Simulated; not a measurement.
# Au4Ti4, a composed functional: a self-consistent calculation at fixed positions

Program: an electronic-structure code (development build), plane waves with its own PAW datasets. The cell is a crystal's, with a point defect. It was generated, and needn't be a real material.

## Input

Lengths are in Å, energies in eV and positions fractional. Keys for the starting density, mixing and convergence are left out.

```yaml
crystal:
  lattice:
    - [3.274271, -0.081098, -3.294015]
    - [-0.053151, 6.554906, 0.109045]
    - [3.192612, 0.027947, 3.212356]
  atoms:
    - { symbol: Au, position: [0.957269, 0.98005, 0.997267] }
    - { symbol: Au, position: [0.041248, 0.489169, 0.953675] }
    - { symbol: Au, position: [0.523293, 0.981208, 0.504767] }
    - { symbol: Ti, position: [0.492077, 0.454778, 0.545148] }
    - { symbol: Ti, position: [0.095074, 0.200922, 0.516149] }
    - { symbol: Ti, position: [0.036273, 0.731193, 0.517554] }
    - { symbol: Au, position: [0.558206, 0.235518, 0.990398] }
    - { symbol: Ti, position: [0.528011, 0.737511, 0.985101] }
kpoints:
  mp_grid: { grid: [4, 3, 4], shift: [0.5, 0.5, 0.0] }
magnetization:
  spin_polarized: false
scf:
  occupations: { method: cold, width: 0.0533 }
  lower_state_search: "off"
hamiltonian:
  pseudopotentials: { kind: paw }
  xc: { exchange: r2scan, correlation: pbe }
basis:
  ecutwfc: 500
```

## Result

- Free energy: -62663.6372 eV per cell, -7832.9547 eV per atom (its zero depends on the PAW datasets)
- Energy extrapolated to zero smearing: -62663.6383 eV per cell
- Valence electrons: 124
- k-points at the start of the run: 24
- Spin: not polarised

Electrons near each atom are the smooth valence density's integral over a sphere (radii in Å: Au 1.40, Ti 1.40). The spheres may overlap, only waves up to 11 Å⁻¹ are summed, and the values aren't ionic charges.

| Atom | Electrons |
|---|---|
| Au 1 | 18.13 |
| Au 2 | 18.04 |
| Au 3 | 18.10 |
| Ti 4 | 11.01 |
| Ti 5 | 10.95 |
| Ti 6 | 10.81 |
| Au 7 | 18.09 |
| Ti 8 | 10.85 |

Long-wave Fourier components of the smooth valence density, as its integral over the cell times exp(-iG·r), in electrons:

| h k l | d, Å | Re | Im |
|---|---|---|---|
| 0 1 0 | 6.551 | 9.27 | -5.94 |
| 1 0 0 | 4.642 | -1.67 | 1.50 |
| 0 0 1 | 4.529 | 11.4 | 11.6 |
| 1 -1 0 | 3.852 | -4.65 | 1.13 |
| 0 1 1 | 3.747 | -5.56 | -9.65 |
| 1 1 0 | 3.727 | -5.20 | 16.2 |
| 0 1 -1 | 3.704 | -7.06 | 1.31 |
| 0 2 0 | 3.276 | 9.66 | 2.18 |
| 1 0 -1 | 3.251 | 9.31 | 9.59 |
| 1 0 1 | 3.232 | 11.6 | 11.9 |
| 1 -1 -1 | 2.951 | -0.65 | 3.62 |
| 1 -1 1 | 2.917 | -1.60 | 1.37 |
| 1 1 1 | 2.881 | 6.96 | 6.14 |
| 1 1 -1 | 2.875 | 9.80 | 9.01 |

This state isn't known to be the ground state.
